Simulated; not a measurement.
# NaH, BLYP: a self-consistent calculation at fixed positions

Program: an electronic-structure code (development build), plane waves with its own PAW datasets. The cell is strained, with displaced atoms. It was generated, and needn't be a real material.

## Input

Lengths are in Å, energies in eV and positions fractional. Keys for the starting density, mixing and convergence are left out.

```yaml
crystal:
  lattice:
    - [-0.094127, 2.430802, 2.421784]
    - [2.341533, -0.002156, 2.329814]
    - [2.3667, 2.363999, -0.027323]
  atoms:
    - { symbol: Na, position: [0.994691, 0.990348, 0.026321] }
    - { symbol: H, position: [0.531784, 0.499635, 0.53415] }
kpoints:
  mp_grid: { grid: [6, 7, 6], shift: [0.5, 0.5, 0.5] }
magnetization:
  spin_polarized: false
scf:
  occupations: { method: fermi_dirac, width: 0.0513 }
  lower_state_search: "off"
hamiltonian:
  pseudopotentials: { kind: paw }
  xc: blyp
basis:
  ecutwfc: 420
```

## Result

- Free energy: -1505.7952 eV per cell, -752.8976 eV per atom (its zero depends on the PAW datasets)
- Energy extrapolated to zero smearing: -1505.7952 eV per cell
- Valence electrons: 10
- k-points at the start of the run: 126
- Spin: not polarised

Electrons near each atom are the smooth valence density's integral over a sphere (radii in Å: Na 1.40, H 0.66). The spheres may overlap, only waves up to 11 Å⁻¹ are summed, and the values aren't ionic charges.

| Atom | Electrons |
|---|---|
| Na 1 | 8.29 |
| H 2 | 0.65 |

Long-wave Fourier components of the smooth valence density, as its integral over the cell times exp(-iG·r), in electrons:

| h k l | d, Å | Re | Im |
|---|---|---|---|
| 1 0 0 | 2.864 | 5.73 | 0.38 |
| 0 0 1 | 2.760 | 5.58 | -0.89 |
| 0 1 0 | 2.721 | 5.61 | 0.39 |
| 1 1 1 | 2.719 | 5.67 | -0.14 |
| 0 1 1 | 2.398 | 6.62 | -0.77 |
| 1 0 1 | 2.397 | 6.56 | -1.06 |
| 1 1 0 | 2.387 | 6.61 | 0.43 |
| 1 0 -1 | 1.735 | 4.97 | 0.93 |
| 1 -1 0 | 1.719 | 5.00 | -0.20 |
| 2 1 1 | 1.714 | 4.93 | -0.38 |
| 1 1 2 | 1.672 | 4.67 | -1.26 |
| 0 1 -1 | 1.670 | 4.73 | 1.08 |
| 1 2 1 | 1.652 | 4.76 | -0.17 |
| 1 -1 -1 | 1.481 | 3.65 | 0.54 |

This state isn't known to be the ground state.
